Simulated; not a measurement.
# Si2Ti5B, HSE06: a self-consistent calculation at fixed positions

Program: an electronic-structure code (development build), plane waves with its own PAW datasets. The cell is a crystal's, with a point defect. It was generated, and needn't be a real material.

## Input

Lengths are in Å, energies in eV and positions fractional. Keys for the starting density, mixing and convergence are left out.

```yaml
crystal:
  lattice:
    - [3.298955, 5.784675, -0.106463]
    - [-3.442062, 5.867298, 0.133134]
    - [-0.117578, 0.007557, 3.35569]
  atoms:
    - { symbol: Si, position: [0.332656, 0.331698, 0.490787] }
    - { symbol: Si, position: [0.669257, 0.669974, 0.498473] }
    - { symbol: Ti, position: [0.607619, 0.400037, 0.009948] }
    - { symbol: Ti, position: [0.999779, 0.595046, 0.99979] }
    - { symbol: Ti, position: [0.249555, 0.747715, 0.504634] }
    - { symbol: Ti, position: [0.755608, 0.994299, 0.499682] }
    - { symbol: Ti, position: [0.996462, 0.243739, 0.513474] }
    - { symbol: B, position: [0.006484, 0.006181, 0.008581] }
kpoints:
  mp_grid: { grid: [2, 2, 4], shift: [0, 0, 0] }
magnetization:
  spin_polarized: false
scf:
  occupations: { method: methfessel_paxton, width: 0.0212 }
hamiltonian:
  pseudopotentials: { kind: paw }
  xc: hse06
basis:
  ecutwfc: 420
```

## Result

The hybrid ran on the mesh above. Its free energy and density were then corrected to a 3×3×5 mesh, by adding the change that a PBE run showed between the two meshes.

- Free energy: -13925.6096 eV per cell, -1740.7012 eV per atom (its zero depends on the PAW datasets)
- Valence electrons: 71
- k-points at the start of the run: 12
- Spin: not polarised

Electrons near each atom are the smooth valence density's integral over a sphere (radii in Å: Si 1.40, Ti 1.40, B 1.15). The spheres may overlap, only waves up to 11 Å⁻¹ are summed, and the values aren't ionic charges.

| Atom | Electrons |
|---|---|
| Si 1 | 3.53 |
| Si 2 | 3.58 |
| Ti 3 | 10.93 |
| Ti 4 | 10.96 |
| Ti 5 | 10.94 |
| Ti 6 | 10.94 |
| Ti 7 | 11.00 |
| B 8 | 2.82 |

Long-wave Fourier components of the smooth valence density, as its integral over the cell times exp(-iG·r), in electrons:

| h k l | d, Å | Re | Im |
|---|---|---|---|
| 0 1 0 | 5.888 | -6.67 | 0.03 |
| 1 1 0 | 5.825 | 12.1 | 5.31 |
| 1 0 0 | 5.765 | 12.6 | 6.57 |
| 1 2 0 | 3.399 | -7.55 | 2.95 |
| 1 -1 0 | 3.364 | -7.11 | 3.69 |
| 0 0 1 | 3.349 | -9.10 | 0.17 |
| 2 1 0 | 3.328 | -14.6 | -5.93 |
| 0 1 1 | 2.994 | -16.6 | -0.22 |
| 1 0 -1 | 2.973 | -3.83 | 3.20 |
| 0 2 0 | 2.944 | -1.92 | -0.22 |
| 2 2 0 | 2.912 | 3.18 | -7.89 |
| 1 1 1 | 2.908 | -3.36 | 2.91 |
| 1 1 -1 | 2.900 | -4.53 | 3.40 |
| 2 0 0 | 2.882 | 2.00 | -5.94 |

This state isn't known to be the ground state.
